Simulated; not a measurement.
# Cs2Ho2Mn2Se6, PBEsol: a self-consistent calculation at fixed positions

Program: an electronic-structure code (development build), plane waves with its own PAW datasets. The cell is a known structure type with other elements put in, then strained and with its atoms displaced. It was generated, and needn't be a real material.

## Input

Lengths are in Å, energies in eV and positions fractional. Keys for the starting density, mixing and convergence are left out.

```yaml
crystal:
  lattice:
    - [4.27459, 0.00744, 0.005311]
    - [2.123452, -7.994874, -0.009179]
    - [-0.013966, -0.016726, -11.311731]
  atoms:
    - { symbol: Cs, position: [0.746293, 0.509481, 0.747337] }
    - { symbol: Cs, position: [0.255157, 0.47726, 0.252563] }
    - { symbol: Ho, position: [0.954289, 0.002207, 0.005737] }
    - { symbol: Ho, position: [0.006654, 0.990351, 0.490811] }
    - { symbol: Mn, position: [0.427463, 0.052864, 0.746319] }
    - { symbol: Mn, position: [0.589339, 0.917435, 0.241615] }
    - { symbol: Se, position: [0.41227, 0.246986, 0.937835] }
    - { symbol: Se, position: [0.652018, 0.763912, 0.435872] }
    - { symbol: Se, position: [0.634317, 0.763095, 0.056075] }
    - { symbol: Se, position: [0.387069, 0.239171, 0.541056] }
    - { symbol: Se, position: [0.039797, 0.911607, 0.73792] }
    - { symbol: Se, position: [0.985842, 0.106032, 0.247167] }
  symmetry: { detect: false, time_reversal: true }
kpoints:
  mp_grid: { grid: [4, 3, 2], shift: [0.5, 0.5, 0.0] }
magnetization:
  spin_polarized: true
scf:
  occupations: { method: fermi_dirac, width: 0.0369 }
  lower_state_search: "off"
hamiltonian:
  pseudopotentials: { kind: paw }
  xc: pbesol
basis:
  ecutwfc: 420
```

## Result

- Free energy: -73884.0440 eV per cell, -6157.0037 eV per atom (its zero depends on the PAW datasets)
- Energy extrapolated to zero smearing: -73884.0419 eV per cell
- Valence electrons: 186
- k-points at the start of the run: 12
- Spin: collinear
- Total spin moment of the cell: about 2.0 μB

Electrons near each atom are the smooth valence density's integral over a sphere (radii in Å: Cs 1.40, Ho 1.40, Mn 1.40, Se 1.40). The spheres may overlap, only waves up to 11 Å⁻¹ are summed, and the values aren't ionic charges. The spin moments are the program's own, from other spheres that don't overlap.

| Atom | Electrons | Spin moment, μB |
|---|---|---|
| Cs 1 | 6.68 | 0.01 |
| Cs 2 | 6.69 | 0.01 |
| Ho 3 | 18.81 | -3.63 |
| Ho 4 | 18.78 | -3.65 |
| Mn 5 | 14.14 | 3.81 |
| Mn 6 | 14.13 | 3.93 |
| Se 7 | 15.00 | 0.02 |
| Se 8 | 15.07 | 0.02 |
| Se 9 | 15.08 | 0.02 |
| Se 10 | 14.95 | 0.01 |
| Se 11 | 15.22 | 0.03 |
| Se 12 | 15.09 | 0.03 |

Long-wave Fourier components of the smooth valence density, as its integral over the cell times exp(-iG·r), in electrons:

| h k l | d, Å | Re | Im |
|---|---|---|---|
| 0 0 1 | 11.312 | -1.11 | -3.50 |
| 0 1 0 | 7.998 | 77.7 | 1.15 |
| 0 1 1 | 6.540 | 12.4 | -1.21 |
| 0 1 -1 | 6.522 | -14.2 | -0.36 |
| 0 0 2 | 5.656 | 11.9 | 0.16 |
| 0 1 2 | 4.624 | 5.37 | -4.57 |
| 0 1 -2 | 4.612 | -0.68 | 1.88 |
| 1 0 0 | 4.133 | -1.35 | 8.01 |
| 1 1 0 | 4.126 | -7.62 | 6.33 |
| 0 2 0 | 3.999 | 14.0 | 6.27 |
| 1 0 -1 | 3.886 | -22.1 | 10.2 |
| 1 1 -1 | 3.878 | 12.1 | 0.15 |
| 1 0 1 | 3.878 | 15.2 | 3.82 |
| 1 1 1 | 3.874 | -9.74 | 6.76 |

This state isn't known to be the ground state. An open f shell has many self-consistent states, and a run often ends in a higher one.
